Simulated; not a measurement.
# CoS4Mo2, a composed functional: a self-consistent calculation at fixed positions

Program: an electronic-structure code (development build), plane waves with its own PAW datasets. The cell is strained, with displaced atoms. It was generated, and needn't be a real material.

## Input

Lengths are in Å, energies in eV and positions fractional. Keys for the starting density, mixing and convergence are left out.

```yaml
crystal:
  lattice:
    - [-0.010404, 3.259657, 0.010482]
    - [3.819401, -1.625047, 5.229884]
    - [2.751942, -0.025563, -5.09835]
  atoms:
    - { symbol: Co, position: [0.999841, 0.028951, 0.993297] }
    - { symbol: S, position: [0.334302, 0.748609, 0.020915] }
    - { symbol: S, position: [0.630553, 0.292602, 0.940786] }
    - { symbol: S, position: [0.0752, 0.185855, 0.443671] }
    - { symbol: S, position: [0.931716, 0.828941, 0.60467] }
    - { symbol: Mo, position: [0.301515, 0.489609, 0.308754] }
    - { symbol: Mo, position: [0.725315, 0.47251, 0.67957] }
kpoints:
  mp_grid: { grid: [6, 3, 4], shift: [0.0, 0.0, 0.0] }
magnetization:
  spin_polarized: false
scf:
  occupations: { method: fermi_dirac, width: 0.0462 }
  lower_state_search: "off"
hamiltonian:
  pseudopotentials: { kind: paw }
  xc:
    exchange: { pbe: { weight: 1.0, kappa: 0.824, mu: 0.2543 } }
    correlation: lda
basis:
  ecutwfc: 420
```

## Result

- Free energy: -18924.2700 eV per cell, -2703.4671 eV per atom (its zero depends on the PAW datasets)
- Energy extrapolated to zero smearing: -18924.2568 eV per cell
- Valence electrons: 69
- k-points at the start of the run: 38
- Spin: not polarised

Electrons near each atom are the smooth valence density's integral over a sphere (radii in Å: Co 1.39, S 1.32, Mo 1.40). The spheres may overlap, only waves up to 11 Å⁻¹ are summed, and the values aren't ionic charges.

| Atom | Electrons |
|---|---|
| Co 1 | 16.98 |
| S 2 | 5.42 |
| S 3 | 5.67 |
| S 4 | 5.62 |
| S 5 | 5.58 |
| Mo 6 | 12.70 |
| Mo 7 | 12.98 |

Long-wave Fourier components of the smooth valence density, as its integral over the cell times exp(-iG·r), in electrons:

| h k l | d, Å | Re | Im |
|---|---|---|---|
| 0 1 0 | 5.843 | -5.09 | -5.57 |
| 0 0 1 | 5.226 | 7.15 | 2.58 |
| 0 1 -1 | 5.154 | 19.7 | -1.80 |
| 0 1 1 | 3.259 | 16.3 | 0.29 |
| 0 2 -1 | 3.207 | 7.85 | -4.03 |
| 1 -1 0 | 3.142 | 16.1 | 0.83 |
| 1 0 0 | 3.138 | 10.8 | -0.12 |
| 0 2 0 | 2.921 | 18.3 | 0.76 |
| 0 1 -2 | 2.896 | 17.3 | -2.43 |
| 1 0 -1 | 2.851 | 22.1 | -2.61 |
| 1 -1 1 | 2.830 | 19.7 | 0.09 |
| 0 0 2 | 2.613 | 8.22 | 0.56 |
| 0 2 -2 | 2.577 | -5.40 | -6.19 |
| 1 -1 -1 | 2.574 | -7.96 | 3.59 |

This state isn't known to be the ground state.
